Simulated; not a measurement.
# Zr20Ag10, r2SCAN: a self-consistent calculation at fixed positions

Program: an electronic-structure code (development build), plane waves with its own PAW datasets. The cell is a slab in vacuum. It was generated, and needn't be a real material.

## Input

Lengths are in Å, energies in eV and positions fractional. Keys for the starting density, mixing and convergence are left out.

```yaml
crystal:
  lattice:
    - [3.209086, 0.0, 0.0]
    - [0.105556, -3.315023, 0.0]
    - [0.0, 0.0, 75.37059277]
  atoms:
    - { symbol: Zr, position: [0.353217, 0.400278, 0.11277608] }
    - { symbol: Zr, position: [0.912339, 0.035367, 0.18984786] }
    - { symbol: Zr, position: [0.3755, 0.599353, 0.27370317] }
    - { symbol: Zr, position: [0.938296, 0.108932, 0.35412196] }
    - { symbol: Zr, position: [0.409011, 0.727753, 0.43302315] }
    - { symbol: Zr, position: [0.887366, 0.349002, 0.51395199] }
    - { symbol: Zr, position: [0.431234, 0.911204, 0.5929369] }
    - { symbol: Zr, position: [0.89436, 0.481784, 0.67283026] }
    - { symbol: Zr, position: [0.372633, 0.119134, 0.75397754] }
    - { symbol: Zr, position: [0.89468, 0.657414, 0.83526533] }
    - { symbol: Zr, position: [0.899251, 0.985674, 0.13737538] }
    - { symbol: Zr, position: [0.455874, 0.574197, 0.21837832] }
    - { symbol: Zr, position: [0.873148, 0.181395, 0.29634892] }
    - { symbol: Zr, position: [0.393041, 0.68879, 0.37856825] }
    - { symbol: Zr, position: [0.920376, 0.293825, 0.4606288] }
    - { symbol: Zr, position: [0.394996, 0.814673, 0.53923455] }
    - { symbol: Zr, position: [0.873365, 0.476302, 0.62200723] }
    - { symbol: Zr, position: [0.420359, 0.031079, 0.69920989] }
    - { symbol: Zr, position: [0.895081, 0.596432, 0.77974897] }
    - { symbol: Zr, position: [0.395077, 0.182922, 0.85834221] }
    - { symbol: Ag, position: [0.402964, 0.538895, 0.1640235] }
    - { symbol: Ag, position: [0.944882, 0.004987, 0.24625053] }
    - { symbol: Ag, position: [0.399068, 0.652301, 0.32307114] }
    - { symbol: Ag, position: [0.858249, 0.22023, 0.40570621] }
    - { symbol: Ag, position: [0.384406, 0.820428, 0.48578241] }
    - { symbol: Ag, position: [0.92541, 0.380677, 0.56735409] }
    - { symbol: Ag, position: [0.403708, 0.961901, 0.64823673] }
    - { symbol: Ag, position: [0.920967, 0.50216, 0.72593884] }
    - { symbol: Ag, position: [0.333261, 0.136586, 0.80657898] }
    - { symbol: Ag, position: [0.956144, 0.698118, 0.88722392] }
kpoints:
  mp_grid: { grid: [6, 5, 1], shift: [0.5, 0.0, 0.0] }
magnetization:
  spin_polarized: false
scf:
  occupations: { method: gaussian, width: 0.018 }
  lower_state_search: "off"
hamiltonian:
  pseudopotentials: { kind: paw }
  xc: r2scan
efield:
  axis: 3
  dipole_correction: true
basis:
  ecutwfc: 500
```

## Result

- Free energy: -159937.4755 eV per cell, -5331.2492 eV per atom (its zero depends on the PAW datasets)
- Energy extrapolated to zero smearing: -159937.4738 eV per cell
- Valence electrons: 430
- k-points at the start of the run: 15
- Spin: not polarised

Electrons near each atom are the smooth valence density's integral over a sphere (radii in Å: Zr 1.40, Ag 1.40). The spheres may overlap, only waves up to 11 Å⁻¹ are summed, and the values aren't ionic charges.

| Atom | Electrons |
|---|---|
| Zr 1 | 10.09 |
| Zr 2 | 9.95 |
| Zr 3 | 10.20 |
| Zr 4 | 10.07 |
| Zr 5 | 9.97 |
| Zr 6 | 10.04 |
| Zr 7 | 9.95 |
| Zr 8 | 10.05 |
| Zr 9 | 10.03 |
| Zr 10 | 10.13 |
| Zr 11 | 10.11 |
| Zr 12 | 9.93 |
| Zr 13 | 10.19 |
| Zr 14 | 10.11 |
| Zr 15 | 10.00 |
| Zr 16 | 10.04 |
| Zr 17 | 9.94 |
| Zr 18 | 10.02 |
| Zr 19 | 10.03 |
| Zr 20 | 10.12 |
| Ag 21 | 18.20 |
| Ag 22 | 18.14 |
| Ag 23 | 18.08 |
| Ag 24 | 18.15 |
| Ag 25 | 18.18 |
| Ag 26 | 18.18 |
| Ag 27 | 18.25 |
| Ag 28 | 18.16 |
| Ag 29 | 18.13 |
| Ag 30 | 17.95 |

Long-wave Fourier components of the smooth valence density, as its integral over the cell times exp(-iG·r), in electrons:

| h k l | d, Å | Re | Im |
|---|---|---|---|
| 0 0 1 | 75.371 | -98.7 | 2.88 |
| 0 0 2 | 37.685 | -81.4 | 2.69 |
| 0 0 3 | 25.123 | -53.5 | 3.86 |
| 0 0 4 | 18.843 | -25.9 | 3.05 |
| 0 0 5 | 15.074 | -4.81 | -1.60 |
| 0 0 6 | 12.562 | 17.5 | 0.76 |
| 0 0 7 | 10.767 | 26.4 | -2.17 |
| 0 0 8 | 9.421 | 19.1 | -13.1 |
| 0 0 9 | 8.374 | 7.00 | -6.54 |
| 0 0 10 | 7.537 | 0.36 | 5.91 |
| 0 0 11 | 6.852 | -5.16 | 1.59 |
| 0 0 12 | 6.281 | 7.98 | 50.1 |
| 0 0 13 | 5.798 | -34.3 | -38.6 |
| 0 0 14 | 5.384 | -10.6 | -12.2 |

This state isn't known to be the ground state.
